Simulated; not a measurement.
# Fe2Se4, HSE06: a self-consistent calculation at fixed positions

Program: an electronic-structure code (development build), plane waves with its own PAW datasets. The cell is strained, with displaced atoms. It was generated, and needn't be a real material.

## Input

Lengths are in Å, energies in eV and positions fractional. Keys for the starting density, mixing and convergence are left out.

```yaml
crystal:
  lattice:
    - [3.551792, -0.000924, 0.000196]
    - [-0.001238, 4.762642, 0.001409]
    - [0.000314, 0.00168, 5.683965]
  atoms:
    - { symbol: Fe, position: [0.006289, 0.004661, 0.005299] }
    - { symbol: Fe, position: [0.501011, 0.499624, 0.48982] }
    - { symbol: Se, position: [0.00923, 0.213899, 0.368363] }
    - { symbol: Se, position: [0.507729, 0.283834, 0.8714] }
    - { symbol: Se, position: [0.992446, 0.787279, 0.624126] }
    - { symbol: Se, position: [0.506646, 0.706933, 0.129001] }
kpoints:
  mp_grid: { grid: [4, 3, 2], shift: [0, 0, 0] }
magnetization:
  spin_polarized: false
scf:
  occupations: { method: cold, width: 0.037 }
hamiltonian:
  pseudopotentials: { kind: paw }
  xc: hse06
total_charge: -1
basis:
  ecutwfc: 420
```

## Result

The hybrid ran on the mesh above. Its free energy and density were then corrected to a 5×4×3 mesh, by adding the change that a PBE run showed between the two meshes.

- Free energy: -30825.8932 eV per cell, -5137.6489 eV per atom (its zero depends on the PAW datasets)
- Valence electrons: 97
- k-points at the start of the run: 14
- Spin: not polarised

Electrons near each atom are the smooth valence density's integral over a sphere (radii in Å: Fe 1.40, Se 1.40). The spheres may overlap, only waves up to 11 Å⁻¹ are summed, and the values aren't ionic charges.

| Atom | Electrons |
|---|---|
| Fe 1 | 16.43 |
| Fe 2 | 16.47 |
| Se 3 | 15.45 |
| Se 4 | 15.38 |
| Se 5 | 15.37 |
| Se 6 | 15.43 |

Long-wave Fourier components of the smooth valence density, as its integral over the cell times exp(-iG·r), in electrons:

| h k l | d, Å | Re | Im |
|---|---|---|---|
| 0 0 1 | 5.684 | -0.10 | -1.90 |
| 0 1 0 | 4.763 | -0.29 | -0.65 |
| 0 1 1 | 3.652 | 17.6 | -0.01 |
| 0 1 -1 | 3.650 | 17.5 | -1.73 |
| 1 0 0 | 3.552 | 0.00 | 0.53 |
| 1 0 1 | 3.012 | -7.87 | 0.24 |
| 1 0 -1 | 3.012 | -6.09 | 0.18 |
| 1 -1 0 | 2.848 | 33.1 | -0.59 |
| 1 1 0 | 2.846 | 31.2 | -0.93 |
| 0 0 2 | 2.842 | 20.5 | 0.65 |
| 1 -1 -1 | 2.546 | -27.5 | 2.21 |
| 1 -1 1 | 2.546 | 26.2 | -2.08 |
| 1 1 1 | 2.546 | -26.4 | -1.75 |
| 1 1 -1 | 2.545 | 28.1 | -0.27 |

This state isn't known to be the ground state.
